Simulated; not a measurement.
# ZrCs2Cl6, PBE with spin-orbit coupling: a self-consistent calculation at fixed positions

Program: an electronic-structure code (development build), plane waves with its own PAW datasets. The cell matches entry 1010196 of the Crystallography Open Database, at 1.028 times its volume per atom.

## Input

Lengths are in Å, energies in eV and positions fractional. Keys for the starting density, mixing and convergence are left out.

```yaml
crystal:
  lattice:
    - [0.0, 5.252159, 5.252159]
    - [5.252159, 0.0, 5.252159]
    - [5.252159, 5.252159, 0.0]
  atoms:
    - { symbol: Zr, position: [0.0, 0.0, 0.0] }
    - { symbol: Cs, position: [0.25, 0.25, 0.25] }
    - { symbol: Cs, position: [0.75, 0.75, 0.75] }
    - { symbol: Cl, position: [0.765, 0.235, 0.235] }
    - { symbol: Cl, position: [0.235, 0.765, 0.235] }
    - { symbol: Cl, position: [0.235, 0.765, 0.765] }
    - { symbol: Cl, position: [0.765, 0.235, 0.765] }
    - { symbol: Cl, position: [0.235, 0.235, 0.765] }
    - { symbol: Cl, position: [0.765, 0.765, 0.235] }
kpoints:
  mp_grid: { grid: [3, 3, 3], shift: [0.0, 0.0, 0.0] }
magnetization:
  noncollinear: true
  spin_orbit: true
scf:
  occupations: { method: fermi_dirac }
hamiltonian:
  pseudopotentials: { kind: paw_fr }
  xc: pbe
basis:
  ecutwfc: 420
```

## Result

- Free energy: -22029.9544 eV per cell, -2447.7727 eV per atom (its zero depends on the PAW datasets)
- Energy extrapolated to zero smearing: -22029.9544 eV per cell
- Valence electrons: 72
- k-points at the start of the run: 4
- Spin: spinor wavefunctions, with every site's spin moment under 0.01 μB

Electrons near each atom are the smooth valence density's integral over a sphere (radii in Å: Zr 1.40, Cs 1.40, Cl 1.28). The spheres may overlap, only waves up to 11 Å⁻¹ are summed, and the values aren't ionic charges.

| Atom | Electrons |
|---|---|
| Zr 1 | 10.00 |
| Cs 2 | 6.68 |
| Cs 3 | 6.68 |
| Cl 4 | 6.24 |
| Cl 5 | 6.24 |
| Cl 6 | 6.24 |
| Cl 7 | 6.24 |
| Cl 8 | 6.24 |
| Cl 9 | 6.24 |

Long-wave Fourier components of the smooth valence density, as its integral over the cell times exp(-iG·r), in electrons:

| h k l | d, Å | Re | Im |
|---|---|---|---|
| 0 0 1 | 6.065 | 12.9 | 0.00 |
| 0 1 0 | 6.065 | 12.9 | 0.00 |
| 1 0 0 | 6.065 | 12.9 | 0.00 |
| 1 1 1 | 6.065 | 12.9 | 0.00 |
| 0 1 1 | 5.252 | 8.52 | 0.00 |
| 1 0 1 | 5.252 | 8.52 | 0.00 |
| 1 1 0 | 5.252 | 8.52 | 0.00 |
| 0 1 -1 | 3.714 | 6.93 | 0.00 |
| 1 0 -1 | 3.714 | 6.93 | 0.00 |
| 1 1 2 | 3.714 | 6.93 | 0.00 |
| 1 2 1 | 3.714 | 6.93 | 0.00 |
| 1 -1 0 | 3.714 | 6.93 | 0.00 |
| 2 1 1 | 3.714 | 6.93 | 0.00 |
| 0 1 2 | 3.167 | 5.41 | 0.00 |

This state isn't known to be the ground state.
